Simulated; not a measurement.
# Ga3Pt5, PBE: a self-consistent calculation at fixed positions

Program: an electronic-structure code (development build), plane waves with its own PAW datasets. The cell matches entry 1523253 of the Crystallography Open Database, at 1.003 times its volume per atom.

## Input

Lengths are in Å, energies in eV and positions fractional. Keys for the starting density, mixing and convergence are left out.

```yaml
crystal:
  lattice:
    - [4.019568, 3.723769, 0.0]
    - [4.019568, -3.723769, 0.0]
    - [0.0, 0.0, -3.951999]
  atoms:
    - { symbol: Ga, position: [0.25, 0.25, 0.5] }
    - { symbol: Ga, position: [0.75, 0.75, 0.5] }
    - { symbol: Pt, position: [0.5, 0.0, 0.0] }
    - { symbol: Pt, position: [0.0, 0.5, 0.0] }
    - { symbol: Pt, position: [0.5, 0.5, 0.0] }
    - { symbol: Ga, position: [0.0, 0.0, 0.0] }
    - { symbol: Pt, position: [0.225, 0.775, 0.5] }
    - { symbol: Pt, position: [0.775, 0.225, 0.5] }
kpoints:
  mp_grid: { grid: [4, 4, 5], shift: [0.5, 0.5, 0.0] }
magnetization:
  spin_polarized: false
scf:
  occupations: { method: fermi_dirac }
  lower_state_search: "off"
hamiltonian:
  pseudopotentials: { kind: paw }
  xc: pbe
basis:
  ecutwfc: 420
```

## Result

- Free energy: -73968.0584 eV per cell, -9246.0073 eV per atom (its zero depends on the PAW datasets)
- Energy extrapolated to zero smearing: -73968.0202 eV per cell
- Valence electrons: 129
- k-points at the start of the run: 18
- Spin: not polarised

Electrons near each atom are the smooth valence density's integral over a sphere (radii in Å: Ga 1.40, Pt 1.40). The spheres may overlap, only waves up to 11 Å⁻¹ are summed, and the values aren't ionic charges.

| Atom | Electrons |
|---|---|
| Ga 1 | 12.19 |
| Ga 2 | 12.19 |
| Pt 3 | 17.14 |
| Pt 4 | 17.14 |
| Pt 5 | 17.03 |
| Ga 6 | 12.33 |
| Pt 7 | 17.17 |
| Pt 8 | 17.17 |

Long-wave Fourier components of the smooth valence density, as its integral over the cell times exp(-iG·r), in electrons:

| h k l | d, Å | Re | Im |
|---|---|---|---|
| 0 1 0 | 5.463 | 0.86 | 0.00 |
| 1 0 0 | 5.463 | 0.86 | 0.00 |
| 1 1 0 | 4.020 | 3.12 | 0.00 |
| 0 0 1 | 3.952 | 3.04 | 0.00 |
| 1 -1 0 | 3.724 | -7.09 | 0.00 |
| 0 1 1 | 3.202 | -5.77 | 0.00 |
| 0 1 -1 | 3.202 | -5.77 | 0.00 |
| 1 0 1 | 3.202 | -5.77 | 0.00 |
| 1 0 -1 | 3.202 | -5.77 | 0.00 |
| 1 1 1 | 2.818 | -4.43 | 0.00 |
| 1 1 -1 | 2.818 | -4.43 | 0.00 |
| 0 2 0 | 2.732 | 2.33 | 0.00 |
| 2 0 0 | 2.732 | 2.33 | 0.00 |
| 1 -1 1 | 2.710 | 0.29 | 0.00 |

This state isn't known to be the ground state.
